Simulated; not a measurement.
# Br2N2Hf2, PBE: a self-consistent calculation at fixed positions

Program: an electronic-structure code (development build), plane waves with its own PAW datasets. The cell is strained, with displaced atoms. It was generated, and needn't be a real material.

## Input

Lengths are in Å, energies in eV and positions fractional. Keys for the starting density, mixing and convergence are left out.

```yaml
crystal:
  lattice:
    - [4.029892, 0.000196, 0.027204]
    - [0.000169, 3.418673, -0.006734]
    - [0.057123, -0.016346, 8.48355]
  atoms:
    - { symbol: Br, position: [0.248508, 0.242604, 0.315754] }
    - { symbol: Br, position: [0.72291, 0.728815, 0.653032] }
    - { symbol: "N", position: [0.234378, 0.288686, 0.952836] }
    - { symbol: "N", position: [0.77708, 0.772228, 0.041835] }
    - { symbol: Hf, position: [0.265174, 0.753822, 0.095323] }
    - { symbol: Hf, position: [0.750201, 0.241079, 0.902103] }
kpoints:
  mp_grid: { grid: [5, 5, 2], shift: [0.5, 0.0, 0.5] }
magnetization:
  spin_polarized: false
scf:
  occupations: { method: fermi_dirac }
  lower_state_search: "off"
hamiltonian:
  pseudopotentials: { kind: paw }
  xc: pbe
basis:
  ecutwfc: 420
```

## Result

- Free energy: -37785.7941 eV per cell, -6297.6324 eV per atom (its zero depends on the PAW datasets)
- Energy extrapolated to zero smearing: -37785.7941 eV per cell
- Valence electrons: 76
- k-points at the start of the run: 25
- Spin: not polarised

Electrons near each atom are the smooth valence density's integral over a sphere (radii in Å: Br 1.40, N 1.02, Hf 1.40). The spheres may overlap, only waves up to 11 Å⁻¹ are summed, and the values aren't ionic charges.

| Atom | Electrons |
|---|---|
| Br 1 | 6.27 |
| Br 2 | 6.15 |
| N 3 | 5.19 |
| N 4 | 5.20 |
| Hf 5 | 24.68 |
| Hf 6 | 24.56 |

Long-wave Fourier components of the smooth valence density, as its integral over the cell times exp(-iG·r), in electrons:

| h k l | d, Å | Re | Im |
|---|---|---|---|
| 0 0 1 | 8.483 | 43.2 | -0.09 |
| 0 0 2 | 4.242 | 17.1 | -0.52 |
| 1 0 0 | 4.030 | -1.48 | -0.04 |
| 1 0 1 | 3.659 | -26.7 | -0.34 |
| 1 0 -1 | 3.621 | 26.2 | -1.16 |
| 0 1 0 | 3.419 | 0.81 | 0.08 |
| 0 1 -1 | 3.175 | -15.9 | 0.33 |
| 0 1 1 | 3.167 | 17.9 | -0.80 |
| 1 0 2 | 2.941 | -23.6 | 2.42 |
| 1 0 -2 | 2.902 | 24.2 | -1.33 |
| 0 0 3 | 2.828 | 1.21 | 1.52 |
| 0 1 -2 | 2.667 | -36.7 | 1.24 |
| 0 1 2 | 2.657 | 37.1 | 1.55 |
| 1 1 0 | 2.607 | 21.1 | -0.34 |

This state isn't known to be the ground state.
